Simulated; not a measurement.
# BaTiO3, PBEsol: a self-consistent calculation at fixed positions

Program: an electronic-structure code (development build), plane waves with its own PAW datasets. The cell matches entry 9014627 of the Crystallography Open Database, at 1.006 times its volume per atom.

## Input

Lengths are in Å, energies in eV and positions fractional. Keys for the starting density, mixing and convergence are left out.

```yaml
crystal:
  lattice:
    - [-3.98923113, 0.0, 0.0]
    - [0.0, -2.84164821, 2.85136924]
    - [0.0, 2.84164821, 2.85136924]
  atoms:
    - { symbol: Ba, position: [0.0, 0.0, 0.0] }
    - { symbol: Ti, position: [0.5, 0.5143, 0.5143] }
    - { symbol: O, position: [0.0, 0.489, 0.489] }
    - { symbol: O, position: [0.5, 0.99223, 0.50443] }
    - { symbol: O, position: [0.5, 0.50443, 0.99223] }
kpoints:
  mp_grid: { grid: [5, 5, 5], shift: [0.0, 0.0, 0.0] }
magnetization:
  spin_polarized: false
scf:
  occupations: { method: fermi_dirac, width: 0.114 }
  lower_state_search: "off"
hamiltonian:
  pseudopotentials: { kind: paw }
  xc: pbesol
basis:
  ecutwfc: 420
```

## Result

- Free energy: -10027.4374 eV per cell, -2005.4875 eV per atom (its zero depends on the PAW datasets)
- Energy extrapolated to zero smearing: -10027.4373 eV per cell
- Valence electrons: 40
- k-points at the start of the run: 27
- Spin: not polarised

Electrons near each atom are the smooth valence density's integral over a sphere (radii in Å: Ba 1.40, Ti 1.40, O 0.95). The spheres may overlap, only waves up to 11 Å⁻¹ are summed, and the values aren't ionic charges.

| Atom | Electrons |
|---|---|
| Ba 1 | 7.44 |
| Ti 2 | 11.73 |
| O 3 | 5.68 |
| O 4 | 5.68 |
| O 5 | 5.68 |

Long-wave Fourier components of the smooth valence density, as its integral over the cell times exp(-iG·r), in electrons:

| h k l | d, Å | Re | Im |
|---|---|---|---|
| 0 0 1 | 4.026 | -8.47 | 0.83 |
| 0 1 0 | 4.026 | -8.47 | 0.83 |
| 1 0 0 | 3.989 | -8.51 | 0.00 |
| 0 1 1 | 2.851 | 5.46 | -0.85 |
| 0 1 -1 | 2.842 | 5.62 | 0.00 |
| 1 0 1 | 2.834 | 5.55 | -1.26 |
| 1 0 -1 | 2.834 | 5.55 | 1.26 |
| 1 1 0 | 2.834 | 5.55 | -1.26 |
| 1 -1 0 | 2.834 | 5.55 | 1.26 |
| 1 1 1 | 2.320 | 7.08 | 1.70 |
| 1 -1 -1 | 2.320 | 7.08 | -1.70 |
| 1 1 -1 | 2.314 | 6.97 | 0.00 |
| 1 -1 1 | 2.314 | 6.97 | 0.00 |
| 0 0 2 | 2.013 | 14.8 | -0.29 |

This state isn't known to be the ground state.
